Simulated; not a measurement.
# C4S8, a composed functional: a self-consistent calculation at fixed positions

Program: an electronic-structure code (development build), plane waves with its own PAW datasets. The cell is a slab in vacuum. It was generated, and needn't be a real material.

## Input

Lengths are in Å, energies in eV and positions fractional. Keys for the starting density, mixing and convergence are left out.

```yaml
crystal:
  lattice:
    - [9.053657, 0.0, 0.0]
    - [0.073178, -4.145673, 0.0]
    - [0.0, 0.0, 18.021918]
  atoms:
    - { symbol: C, position: [0.507434, 0.006733, 0.0185] }
    - { symbol: C, position: [0.509254, 0.180776, 0.251779] }
    - { symbol: C, position: [0.017184, 0.536646, 0.130336] }
    - { symbol: C, position: [0.008104, 0.698972, 0.362591] }
    - { symbol: S, position: [0.858141, 0.858819, 0.071854] }
    - { symbol: S, position: [0.893242, 0.957376, 0.296494] }
    - { symbol: S, position: [0.37479, 0.795242, 0.092308] }
    - { symbol: S, position: [0.358358, 0.849886, 0.32055] }
    - { symbol: S, position: [0.121088, 0.278297, 0.205854] }
    - { symbol: S, position: [0.115556, 0.453554, 0.422583] }
    - { symbol: S, position: [0.626316, 0.392055, 0.1793] }
    - { symbol: S, position: [0.636178, 0.57737, 0.412272] }
kpoints:
  mp_grid: { grid: [2, 4, 1], shift: [0.5, 0.5, 0.0] }
magnetization:
  spin_polarized: false
scf:
  occupations: { method: methfessel_paxton, width: 0.2612 }
  lower_state_search: "off"
hamiltonian:
  pseudopotentials: { kind: paw }
  xc:
    exchange: { pbe: { weight: 1.0, kappa: 0.536, mu: 0.2128 } }
    correlation: lyp
basis:
  ecutwfc: 420
```

## Result

- Free energy: -8166.3684 eV per cell, -680.5307 eV per atom (its zero depends on the PAW datasets)
- Energy extrapolated to zero smearing: -8166.3538 eV per cell
- Valence electrons: 64
- k-points at the start of the run: 4
- Spin: not polarised

Electrons near each atom are the smooth valence density's integral over a sphere (radii in Å: C 1.06, S 1.32). The spheres may overlap, only waves up to 11 Å⁻¹ are summed, and the values aren't ionic charges.

| Atom | Electrons |
|---|---|
| C 1 | 3.01 |
| C 2 | 3.13 |
| C 3 | 3.11 |
| C 4 | 3.48 |
| S 5 | 4.80 |
| S 6 | 5.01 |
| S 7 | 4.96 |
| S 8 | 4.76 |
| S 9 | 4.97 |
| S 10 | 5.19 |
| S 11 | 5.00 |
| S 12 | 4.71 |

Long-wave Fourier components of the smooth valence density, as its integral over the cell times exp(-iG·r), in electrons:

| h k l | d, Å | Re | Im |
|---|---|---|---|
| 0 0 1 | 18.022 | 3.92 | -43.5 |
| 1 0 0 | 9.052 | 0.91 | 0.06 |
| 0 0 2 | 9.011 | -5.80 | -0.52 |
| 1 0 1 | 8.089 | -4.96 | -0.44 |
| 1 0 -1 | 8.089 | -3.65 | 3.64 |
| 1 0 2 | 6.386 | -0.55 | 3.49 |
| 1 0 -2 | 6.386 | -2.83 | -0.63 |
| 0 0 3 | 6.007 | 3.85 | -12.1 |
| 1 0 3 | 5.005 | -1.01 | -2.66 |
| 1 0 -3 | 5.005 | -2.29 | 2.81 |
| 2 0 0 | 4.526 | 11.2 | -1.75 |
| 0 0 4 | 4.505 | -6.06 | -1.94 |
| 2 0 1 | 4.390 | 1.06 | 0.14 |
| 2 0 -1 | 4.390 | 3.57 | 15.0 |

This state isn't known to be the ground state.
